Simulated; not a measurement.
# F2Ba2O2Pd, LDA with spin-orbit coupling: a self-consistent calculation at fixed positions

Program: an electronic-structure code (development build), plane waves with its own PAW datasets. The cell matches entry 7117865 of the Crystallography Open Database, at 1.046 times its volume per atom.

## Input

Lengths are in Å, energies in eV and positions fractional. Keys for the starting density, mixing and convergence are left out.

```yaml
crystal:
  lattice:
    - [0.0, 4.201738, 0.0]
    - [4.201738, 0.0, 0.0]
    - [2.100869, 2.100869, -7.128024]
  atoms:
    - { symbol: F, position: [0.75, 0.25, 0.5] }
    - { symbol: F, position: [0.25, 0.75, 0.5] }
    - { symbol: Ba, position: [0.3652, 0.3652, 0.2696] }
    - { symbol: Ba, position: [0.6348, 0.6348, 0.7304] }
    - { symbol: O, position: [0.5, 0.0, 0.0] }
    - { symbol: O, position: [0.0, 0.5, 0.0] }
    - { symbol: Pd, position: [0.0, 0.0, 0.0], spin: 1, spin_axis: [0.27205, 0.27205, -0.92303] }
kpoints:
  mp_grid: { grid: [5, 5, 3], shift: [0.0, 0.0, 0.5] }
magnetization:
  noncollinear: true
  spin_orbit: true
scf:
  occupations: { method: fermi_dirac }
hamiltonian:
  pseudopotentials: { kind: paw_fr }
  xc: lda
basis:
  ecutwfc: 420
```

## Result

- Free energy: -21120.3630 eV per cell, -3017.1947 eV per atom (its zero depends on the PAW datasets)
- Energy extrapolated to zero smearing: -21120.3112 eV per cell
- Valence electrons: 64
- k-points at the start of the run: 24
- Spin: spinor wavefunctions, with every site's spin moment under 0.01 μB

Electrons near each atom are the smooth valence density's integral over a sphere (radii in Å: F 0.96, Ba 1.40, O 0.95, Pd 1.40). The spheres may overlap, only waves up to 11 Å⁻¹ are summed, and the values aren't ionic charges.

| Atom | Electrons |
|---|---|
| F 1 | 6.67 |
| F 2 | 6.67 |
| Ba 3 | 7.37 |
| Ba 4 | 7.37 |
| O 5 | 5.56 |
| O 6 | 5.56 |
| Pd 7 | 17.30 |

Long-wave Fourier components of the smooth valence density, as its integral over the cell times exp(-iG·r), in electrons:

| h k l | d, Å | Re | Im |
|---|---|---|---|
| 0 0 1 | 7.128 | 12.5 | 0.00 |
| 0 1 0 | 4.030 | 6.78 | 0.00 |
| 0 1 1 | 4.030 | 6.78 | 0.00 |
| 1 0 0 | 4.030 | 6.78 | 0.00 |
| 1 0 1 | 4.030 | 6.78 | 0.00 |
| 0 0 2 | 3.564 | 26.0 | 0.00 |
| 0 1 2 | 3.148 | 18.1 | 0.00 |
| 0 1 -1 | 3.148 | 18.1 | 0.00 |
| 1 0 2 | 3.148 | 18.1 | 0.00 |
| 1 0 -1 | 3.148 | 18.1 | 0.00 |
| 1 1 1 | 2.971 | -1.62 | 0.00 |
| 1 -1 0 | 2.971 | -1.62 | 0.00 |
| 1 1 0 | 2.742 | 12.1 | 0.00 |
| 1 1 2 | 2.742 | 12.1 | 0.00 |

This state isn't known to be the ground state.
